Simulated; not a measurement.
# BiRbF6, r2SCAN: a self-consistent calculation at fixed positions

Program: an electronic-structure code (development build), plane waves with its own PAW datasets. The cell is disordered. It was generated, and needn't be a real material.

## Input

Lengths are in Å, energies in eV and positions fractional. Keys for the starting density, mixing and convergence are left out.

```yaml
crystal:
  lattice:
    - [4.117703, 0.880159, 1.004465]
    - [-0.760518, 4.304539, -0.306385]
    - [0.066965, 0.355224, 7.493389]
  atoms:
    - { symbol: Bi, position: [0.25398, 0.48634, 0.608857] }
    - { symbol: Rb, position: [0.915246, 0.266043, 0.224334] }
    - { symbol: F, position: [0.231054, 0.081804, 0.834326] }
    - { symbol: F, position: [0.540439, 0.265214, 0.935325] }
    - { symbol: F, position: [0.009513, 0.98399, 0.567786] }
    - { symbol: F, position: [0.564393, 0.97354, 0.630069] }
    - { symbol: F, position: [0.352499, 0.79015, 0.981975] }
    - { symbol: F, position: [0.931847, 0.774504, 0.889095] }
kpoints:
  mp_grid: { grid: [4, 4, 3], shift: [0.5, 0.0, 0.5] }
magnetization:
  spin_polarized: false
scf:
  occupations: { method: fermi_dirac }
  lower_state_search: "off"
hamiltonian:
  pseudopotentials: { kind: paw }
  xc: r2scan
basis:
  ecutwfc: 500
```

## Result

- Free energy: -20536.0824 eV per cell, -2567.0103 eV per atom (its zero depends on the PAW datasets)
- Energy extrapolated to zero smearing: -20535.9721 eV per cell
- Valence electrons: 66
- k-points at the start of the run: 24
- Spin: not polarised

Electrons near each atom are the smooth valence density's integral over a sphere (radii in Å: Bi 1.40, Rb 1.40, F 0.96). The spheres may overlap, only waves up to 11 Å⁻¹ are summed, and the values aren't ionic charges.

| Atom | Electrons |
|---|---|
| Bi 1 | 12.32 |
| Rb 2 | 7.44 |
| F 3 | 6.54 |
| F 4 | 6.52 |
| F 5 | 6.67 |
| F 6 | 6.64 |
| F 7 | 6.54 |
| F 8 | 6.53 |

Long-wave Fourier components of the smooth valence density, as its integral over the cell times exp(-iG·r), in electrons:

| h k l | d, Å | Re | Im |
|---|---|---|---|
| 0 0 1 | 7.261 | 2.15 | 22.1 |
| 0 1 0 | 4.379 | 8.92 | -2.14 |
| 1 0 0 | 4.190 | 1.80 | -12.0 |
| 1 0 1 | 4.101 | 5.64 | -2.76 |
| 0 1 -1 | 3.801 | 7.07 | -4.43 |
| 0 1 1 | 3.700 | -3.47 | 8.29 |
| 0 0 2 | 3.630 | 8.91 | -4.50 |
| 1 0 -1 | 3.290 | -14.3 | 5.85 |
| 1 0 2 | 3.164 | -9.23 | -3.69 |
| 1 1 0 | 3.067 | 3.29 | 6.74 |
| 1 1 1 | 3.005 | -8.14 | -11.0 |
| 1 -1 0 | 2.990 | -0.51 | 1.13 |
| 1 -1 1 | 2.982 | 0.30 | -9.43 |
| 0 1 -2 | 2.838 | 1.55 | 4.73 |

This state isn't known to be the ground state.
